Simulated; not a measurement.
# Mo, r2SCAN +U with spin-orbit coupling: a self-consistent calculation at fixed positions

Program: an electronic-structure code (development build), plane waves with its own PAW datasets. The cell is a known structure type with other elements put in, at an estimated volume. It was generated, and needn't be a real material.

## Input

Lengths are in Å, energies in eV and positions fractional. Keys for the starting density, mixing and convergence are left out.

```yaml
crystal:
  lattice:
    - [-1.633701, 1.633701, 1.633701]
    - [1.633701, -1.633701, 1.633701]
    - [1.633701, 1.633701, -1.633701]
  atoms:
    - { symbol: Mo, position: [0.0, 0.0, 0.0] }
kpoints:
  mp_grid: { grid: [8, 8, 8], shift: [0.0, 0.0, 0.0] }
magnetization:
  noncollinear: true
  spin_orbit: true
scf:
  occupations: { method: fermi_dirac }
hamiltonian:
  pseudopotentials: { kind: paw_fr }
  xc: r2scan
  hubbard:
    projectors: all-electron-ortho-atomic
    sites: [{ species: Mo, l: d, u_eff: 7.22 }]
basis:
  ecutwfc: 500
```

## Result

- Free energy: -4953.6858 eV per cell, -4953.6858 eV per atom (its zero depends on the PAW datasets)
- Energy extrapolated to zero smearing: -4953.6754 eV per cell
- Valence electrons: 14
- k-points at the start of the run: 260 (the crystal's symmetry wasn't imposed)
- Spin: spinor wavefunctions, with every site's spin moment under 0.01 μB

Electrons near each atom are the smooth valence density's integral over a sphere (radii in Å: Mo 1.40). The spheres may overlap, only waves up to 11 Å⁻¹ are summed, and the values aren't ionic charges.

| Atom | Electrons |
|---|---|
| Mo 1 | 12.68 |

Eigenvalues of the Hubbard occupation matrices (spin and orbital together):

- Mo 1 4d: 0.14 0.14 0.14 0.14 0.72 0.72 0.79 0.79 0.81 0.81

Long-wave Fourier components of the smooth valence density, as its integral over the cell times exp(-iG·r), in electrons:

| h k l | d, Å | Re | Im |
|---|---|---|---|
| 0 0 1 | 2.310 | 5.56 | 0.00 |
| 0 1 0 | 2.310 | 5.56 | 0.00 |
| 0 1 -1 | 2.310 | 5.56 | 0.00 |
| 1 0 0 | 2.310 | 5.56 | 0.00 |
| 1 0 -1 | 2.310 | 5.56 | 0.00 |
| 1 -1 0 | 2.310 | 5.56 | 0.00 |
| 1 1 -1 | 1.634 | 2.60 | 0.00 |
| 1 -1 1 | 1.634 | 2.60 | 0.00 |
| 1 -1 -1 | 1.634 | 2.60 | 0.00 |
| 0 1 1 | 1.334 | 1.56 | 0.00 |
| 0 1 -2 | 1.334 | 1.34 | 0.00 |
| 0 2 -1 | 1.334 | 1.69 | 0.00 |
| 1 0 1 | 1.334 | 1.56 | 0.00 |
| 1 0 -2 | 1.334 | 1.69 | 0.00 |

A later search on this cell and these settings reached a lower state, so the state above isn't the ground state.
